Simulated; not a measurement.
# Ni4As8, r2SCAN: a self-consistent calculation at fixed positions

Program: an electronic-structure code (development build), plane waves with its own PAW datasets. The cell is strained, with displaced atoms. It was generated, and needn't be a real material.

## Input

Lengths are in Å, energies in eV and positions fractional. Keys for the starting density, mixing and convergence are left out.

```yaml
crystal:
  lattice:
    - [4.793507, -0.065966, 0.060476]
    - [-0.03529, 5.85331, 3.658602]
    - [0.125398, -5.82039, 3.604783]
  atoms:
    - { symbol: Ni, position: [0.015959, 0.004796, 0.99406] }
    - { symbol: Ni, position: [0.057318, 0.47445, 0.512811] }
    - { symbol: Ni, position: [0.569406, 0.464845, 0.022389] }
    - { symbol: Ni, position: [0.445785, 0.995992, 0.486656] }
    - { symbol: As, position: [0.154573, 0.663176, 0.327674] }
    - { symbol: As, position: [0.228115, 0.145378, 0.827632] }
    - { symbol: As, position: [0.789991, 0.850618, 0.19629] }
    - { symbol: As, position: [0.750973, 0.321349, 0.691487] }
    - { symbol: As, position: [0.67078, 0.323774, 0.186981] }
    - { symbol: As, position: [0.719873, 0.837319, 0.730641] }
    - { symbol: As, position: [0.282646, 0.197023, 0.333963] }
    - { symbol: As, position: [0.322429, 0.729958, 0.835348] }
kpoints:
  mp_grid: { grid: [4, 3, 3], shift: [0.5, 0.5, 0.5] }
magnetization:
  spin_polarized: false
scf:
  occupations: { method: fermi_dirac }
  lower_state_search: "off"
hamiltonian:
  pseudopotentials: { kind: paw }
  xc: r2scan
basis:
  ecutwfc: 500
```

## Result

- Free energy: -62295.5121 eV per cell, -5191.2927 eV per atom (its zero depends on the PAW datasets)
- Energy extrapolated to zero smearing: -62295.4276 eV per cell
- Valence electrons: 192
- k-points at the start of the run: 18
- Spin: not polarised

Electrons near each atom are the smooth valence density's integral over a sphere (radii in Å: Ni 1.38, As 1.40). The spheres may overlap, only waves up to 11 Å⁻¹ are summed, and the values aren't ionic charges.

| Atom | Electrons |
|---|---|
| Ni 1 | 18.59 |
| Ni 2 | 18.20 |
| Ni 3 | 18.55 |
| Ni 4 | 17.97 |
| As 5 | 14.05 |
| As 6 | 14.37 |
| As 7 | 14.06 |
| As 8 | 14.11 |
| As 9 | 14.82 |
| As 10 | 14.25 |
| As 11 | 14.53 |
| As 12 | 14.24 |

Long-wave Fourier components of the smooth valence density, as the integral over the cell of the density times exp(-iG·r), in electrons:

| h k l | d, Å | Re | Im |
|---|---|---|---|
| 0 1 0 | 6.192 | 7.61 | -6.80 |
| 0 0 1 | 6.139 | 3.17 | -1.03 |
| 0 1 -1 | 5.835 | 9.82 | -4.99 |
| 1 0 0 | 4.791 | -3.07 | -4.13 |
| 1 0 1 | 3.844 | -3.39 | 15.2 |
| 1 1 0 | 3.802 | 0.78 | -2.24 |
| 1 -1 0 | 3.777 | 0.54 | -15.5 |
| 1 -1 1 | 3.754 | 41.5 | -14.5 |
| 1 0 -1 | 3.713 | -2.65 | 18.0 |
| 1 1 -1 | 3.654 | 35.9 | -9.67 |
| 0 1 1 | 3.631 | 1.55 | 8.89 |
| 0 2 -1 | 3.443 | 0.54 | 7.38 |
| 0 1 -2 | 3.415 | 3.91 | -21.3 |
| 0 2 0 | 3.096 | 7.71 | 17.4 |

This state isn't known to be the ground state. Spin polarisation was switched off, and a magnetic state may lie much lower.
